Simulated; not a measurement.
# Li2Cu2Co2O8, PBE +U: a self-consistent calculation at fixed positions

Program: an electronic-structure code (development build), plane waves with its own PAW datasets. The cell is a known structure type with other elements put in, at an estimated volume. It was generated, and needn't be a real material.

## Input

Lengths are in Å, energies in eV and positions fractional. Keys for the starting density, mixing and convergence are left out.

```yaml
crystal:
  lattice:
    - [0.0, 5.72523156, 0.0]
    - [5.58035179, 0.0, 0.0]
    - [2.7901759, 2.86261578, -4.31585291]
  atoms:
    - { symbol: Li, position: [0.0, 0.0, 0.5] }
    - { symbol: Li, position: [0.0, 0.5, 0.5] }
    - { symbol: Cu, position: [0.0, 0.0, 0.0], spin: 1.0 }
    - { symbol: Cu, position: [0.5, 0.0, 0.0], spin: 1.0 }
    - { symbol: Co, position: [0.636, 0.386, 0.228], spin: 3.0 }
    - { symbol: Co, position: [0.364, 0.614, 0.772], spin: 3.0 }
    - { symbol: O, position: [0.2912, 0.2748, 0.4504] }
    - { symbol: O, position: [0.7584, 0.2748, 0.4504] }
    - { symbol: O, position: [0.7088, 0.7252, 0.5496] }
    - { symbol: O, position: [0.2416, 0.7252, 0.5496] }
    - { symbol: O, position: [0.2493, 0.2345, 0.0014] }
    - { symbol: O, position: [0.2493, 0.7641, 0.0014] }
    - { symbol: O, position: [0.7507, 0.2359, 0.9986] }
    - { symbol: O, position: [0.7507, 0.7655, 0.9986] }
kpoints:
  mp_grid: { grid: [4, 4, 4], shift: [0.0, 0.0, 0.5] }
magnetization:
  spin_polarized: true
scf:
  occupations: { method: fermi_dirac }
hamiltonian:
  pseudopotentials: { kind: paw }
  xc: pbe
  hubbard:
    projectors: atomic
    sites:
      - { species: Co, l: d, u_eff: 4.6 }
      - { species: Cu, l: d, u_eff: 4.92 }
basis:
  ecutwfc: 420
```

## Result

- Free energy: -28434.8908 eV per cell, -2031.0636 eV per atom (its zero depends on the PAW datasets)
- Energy extrapolated to zero smearing: -28434.7886 eV per cell
- Valence electrons: 126
- k-points at the start of the run: 32 (the crystal's symmetry wasn't imposed)
- Spin: collinear
- Total spin moment of the cell: about 5.5 μB

Electrons near each atom are the smooth valence density's integral over a sphere (radii in Å: Li 1.40, Cu 1.40, Co 1.39, O 0.95). The spheres may overlap, only waves up to 11 Å⁻¹ are summed, and the values aren't ionic charges. The spin moments are the program's own, from other spheres that don't overlap.

| Atom | Electrons | Spin moment, μB |
|---|---|---|
| Li 1 | 3.27 | 0.02 |
| Li 2 | 3.27 | 0.02 |
| Cu 3 | 19.12 | -0.38 |
| Cu 4 | 19.12 | -0.38 |
| Co 5 | 18.95 | 2.01 |
| Co 6 | 18.95 | 2.01 |
| O 7 | 5.66 | 0.27 |
| O 8 | 5.66 | 0.27 |
| O 9 | 5.66 | 0.27 |
| O 10 | 5.66 | 0.27 |
| O 11 | 5.67 | 0.03 |
| O 12 | 5.67 | 0.03 |
| O 13 | 5.67 | 0.03 |
| O 14 | 5.67 | 0.03 |

Long-wave Fourier components of the smooth valence density, as its integral over the cell times exp(-iG·r), in electrons:

| h k l | d, Å | Re | Im |
|---|---|---|---|
| 1 0 0 | 4.771 | -16.7 | 0.00 |
| 1 0 1 | 4.771 | 16.7 | 0.00 |
| 0 1 1 | 4.686 | 10.1 | 0.00 |
| 0 1 0 | 4.686 | 10.1 | 0.00 |
| 0 0 1 | 4.316 | 33.1 | 0.00 |
| 1 1 2 | 2.932 | -24.6 | 0.00 |
| 1 -1 -1 | 2.932 | 24.6 | 0.00 |
| 1 1 0 | 2.932 | 24.6 | 0.00 |
| 1 -1 1 | 2.932 | -24.6 | 0.00 |
| 2 0 1 | 2.863 | 0.27 | 0.00 |
| 0 2 1 | 2.790 | 48.3 | 0.00 |
| 1 0 2 | 2.571 | 20.7 | 0.00 |
| 1 0 -1 | 2.571 | -20.7 | 0.00 |
| 0 1 2 | 2.557 | 47.7 | 0.00 |

This state isn't known to be the ground state.
